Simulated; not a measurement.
# Cl8B4, r2SCAN: a self-consistent calculation at fixed positions

Program: an electronic-structure code (development build), plane waves with its own PAW datasets. The cell is a known structure type with other elements put in, then strained and with its atoms displaced. It was generated, and needn't be a real material.

## Input

Lengths are in Å, energies in eV and positions fractional. Keys for the starting density, mixing and convergence are left out.

```yaml
crystal:
  lattice:
    - [6.955283, 0.162918, -0.066298]
    - [0.096853, 3.955479, 0.067266]
    - [-0.079473, 0.135636, 8.075469]
  atoms:
    - { symbol: Cl, position: [0.112862, 0.26414, 0.429172] }
    - { symbol: Cl, position: [0.362242, 0.768118, 0.911195] }
    - { symbol: Cl, position: [0.583719, 0.29297, 0.065662] }
    - { symbol: Cl, position: [0.856617, 0.713388, 0.549089] }
    - { symbol: B, position: [0.225464, 0.268848, 0.108471] }
    - { symbol: B, position: [0.276115, 0.748793, 0.626122] }
    - { symbol: B, position: [0.734873, 0.293174, 0.394297] }
    - { symbol: B, position: [0.753789, 0.759005, 0.877568] }
    - { symbol: Cl, position: [0.021004, 0.242185, 0.856647] }
    - { symbol: Cl, position: [0.455566, 0.790676, 0.355411] }
    - { symbol: Cl, position: [0.50227, 0.298374, 0.661229] }
    - { symbol: Cl, position: [0.977937, 0.716399, 0.146214] }
kpoints:
  mp_grid: { grid: [3, 5, 3], shift: [0.5, 0.5, 0.5] }
magnetization:
  spin_polarized: false
scf:
  occupations: { method: fermi_dirac }
  lower_state_search: "off"
hamiltonian:
  pseudopotentials: { kind: paw }
  xc: r2scan
basis:
  ecutwfc: 500
```

## Result

- Free energy: -9280.8152 eV per cell, -773.4013 eV per atom (its zero depends on the PAW datasets)
- Energy extrapolated to zero smearing: -9280.6779 eV per cell
- Valence electrons: 68
- k-points at the start of the run: 23
- Spin: not polarised

Electrons near each atom are the smooth valence density's integral over a sphere (radii in Å: Cl 1.28, B 1.15). The spheres may overlap, only waves up to 11 Å⁻¹ are summed, and the values aren't ionic charges.

| Atom | Electrons |
|---|---|
| Cl 1 | 6.05 |
| Cl 2 | 6.09 |
| Cl 3 | 6.05 |
| Cl 4 | 6.09 |
| B 5 | 1.81 |
| B 6 | 1.84 |
| B 7 | 1.84 |
| B 8 | 1.81 |
| Cl 9 | 6.10 |
| Cl 10 | 6.08 |
| Cl 11 | 6.13 |
| Cl 12 | 6.09 |

Long-wave Fourier components of the smooth valence density, as its integral over the cell times exp(-iG·r), in electrons:

| h k l | d, Å | Re | Im |
|---|---|---|---|
| 0 0 1 | 8.071 | -0.04 | 0.70 |
| 1 0 0 | 6.948 | -0.89 | -2.27 |
| 1 0 -1 | 5.320 | -1.15 | 0.32 |
| 1 0 1 | 5.213 | -0.40 | -2.80 |
| 0 0 2 | 4.035 | 7.19 | 2.24 |
| 0 1 0 | 3.950 | -3.66 | 0.07 |
| 0 1 1 | 3.598 | 3.25 | -0.94 |
| 1 0 -2 | 3.521 | -4.02 | 0.36 |
| 1 1 0 | 3.508 | -1.37 | -2.06 |
| 0 1 -1 | 3.501 | -2.31 | -0.65 |
| 2 0 0 | 3.474 | 11.6 | 2.30 |
| 1 0 2 | 3.459 | 6.52 | 2.25 |
| 1 -1 0 | 3.365 | 0.12 | -1.89 |
| 1 1 1 | 3.241 | 5.76 | 3.62 |

This state isn't known to be the ground state.
